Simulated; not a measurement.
# LaRh2Si2, a composed functional: a self-consistent calculation at fixed positions

Program: an electronic-structure code (development build), plane waves with its own PAW datasets. The cell is a known structure type with other elements put in, at an estimated volume. It was generated, and needn't be a real material.

## Input

Lengths are in Å, energies in eV and positions fractional. Keys for the starting density, mixing and convergence are left out.

```yaml
crystal:
  lattice:
    - [0.0, 4.06634475, 0.0]
    - [4.06634475, 0.0, 0.0]
    - [2.03317287, 2.03317287, -5.00823867]
  atoms:
    - { symbol: La, position: [0.0, 0.0, 0.0] }
    - { symbol: Rh, position: [0.75, 0.25, 0.5] }
    - { symbol: Rh, position: [0.25, 0.75, 0.5] }
    - { symbol: Si, position: [0.377, 0.377, 0.246] }
    - { symbol: Si, position: [0.623, 0.623, 0.754] }
kpoints:
  mp_grid: { grid: [5, 5, 4], shift: [0.5, 0.5, 0.5] }
magnetization:
  spin_polarized: false
scf:
  occupations: { method: cold, width: 0.1599 }
  lower_state_search: "off"
hamiltonian:
  pseudopotentials: { kind: paw }
  xc: { exchange: { rpbe: 0.2, rpw86: 0.8 }, correlation: pbesol }
basis:
  ecutwfc: 420
```

## Result

- Free energy: -20504.8837 eV per cell, -4100.9767 eV per atom (its zero depends on the PAW datasets)
- Energy extrapolated to zero smearing: -20504.8825 eV per cell
- Valence electrons: 53
- k-points at the start of the run: 30
- Spin: not polarised

Electrons near each atom are the smooth valence density's integral over a sphere (radii in Å: La 1.40, Rh 1.40, Si 1.40). The spheres may overlap, only waves up to 11 Å⁻¹ are summed, and the values aren't ionic charges.

| Atom | Electrons |
|---|---|
| La 1 | 8.34 |
| Rh 2 | 16.61 |
| Rh 3 | 16.61 |
| Si 4 | 3.94 |
| Si 5 | 3.94 |

Long-wave Fourier components of the smooth valence density, as its integral over the cell times exp(-iG·r), in electrons:

| h k l | d, Å | Re | Im |
|---|---|---|---|
| 0 0 1 | 5.008 | -21.0 | 0.00 |
| 1 0 1 | 3.768 | 2.99 | 0.00 |
| 0 1 0 | 3.768 | 2.99 | 0.00 |
| 0 1 1 | 3.768 | 2.99 | 0.00 |
| 1 0 0 | 3.768 | 2.99 | 0.00 |
| 1 -1 0 | 2.875 | -15.1 | 0.00 |
| 1 1 1 | 2.875 | -15.1 | 0.00 |
| 1 0 2 | 2.580 | 3.87 | 0.00 |
| 0 1 2 | 2.580 | 3.87 | 0.00 |
| 0 1 -1 | 2.580 | 3.87 | 0.00 |
| 1 0 -1 | 2.580 | 3.87 | 0.00 |
| 0 0 2 | 2.504 | 19.4 | 0.00 |
| 1 -1 1 | 2.494 | 20.6 | 0.00 |
| 1 -1 -1 | 2.494 | 20.6 | 0.00 |

This state isn't known to be the ground state.
